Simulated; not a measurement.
# Pa, r2SCAN: a self-consistent calculation at fixed positions

Program: an electronic-structure code (development build), plane waves with its own PAW datasets. The system is an isolated atom, molecule or cluster in a periodic box.

## Input

Lengths are in Å, energies in eV and positions fractional. Keys for the starting density, mixing and convergence are left out.

```yaml
crystal:
  lattice:
    - [7.723481, 0.0, 0.0]
    - [0.0, 7.723481, 0.0]
    - [0.0, 0.0, 7.723481]
  atoms:
    - { symbol: Pa, position: [0.5, 0.5, 0.5], spin: 3.0 }
kpoints:
  mp_grid: { grid: [1, 1, 1], shift: [0.0, 0.0, 0.0] }
magnetization:
  spin_polarized: true
scf:
  occupations: { method: fermi_dirac }
hamiltonian:
  pseudopotentials: { kind: paw }
  xc: r2scan
basis:
  ecutwfc: 500
```

## Result

- Free energy: -13651.7158 eV per cell, -13651.7158 eV per atom (its zero depends on the PAW datasets)
- Energy extrapolated to zero smearing: -13651.7084 eV per cell
- Valence electrons: 13
- k-points at the start of the run: 1 (the crystal's symmetry wasn't imposed)
- Spin: collinear
- Total spin moment of the cell: about 3.0 μB

Electrons near each atom are the smooth valence density's integral over a sphere (radii in Å: Pa 1.40). The spheres may overlap, only waves up to 11 Å⁻¹ are summed, and the values aren't ionic charges. The spin moments are the program's own, from other spheres that don't overlap.

| Atom | Electrons | Spin moment, μB |
|---|---|---|
| Pa 1 | 9.67 | 3.00 |

Long-wave Fourier components of the smooth valence density, as its integral over the cell times exp(-iG·r), in electrons:

| h k l | d, Å | Re | Im |
|---|---|---|---|
| 0 0 1 | 7.723 | -10.7 | 0.00 |
| 0 1 0 | 7.723 | -10.7 | 0.00 |
| 1 0 0 | 7.723 | -10.7 | 0.00 |
| 0 1 1 | 5.461 | 8.93 | 0.00 |
| 0 1 -1 | 5.461 | 8.94 | 0.00 |
| 1 0 1 | 5.461 | 9.04 | 0.00 |
| 1 0 -1 | 5.461 | 9.03 | 0.00 |
| 1 1 0 | 5.461 | 9.05 | 0.00 |
| 1 -1 0 | 5.461 | 9.03 | 0.00 |
| 1 1 1 | 4.459 | -7.74 | 0.00 |
| 1 1 -1 | 4.459 | -7.73 | 0.00 |
| 1 -1 1 | 4.459 | -7.72 | 0.00 |
| 1 -1 -1 | 4.459 | -7.70 | 0.00 |
| 0 0 2 | 3.862 | 6.96 | 0.00 |

This state isn't known to be the ground state.
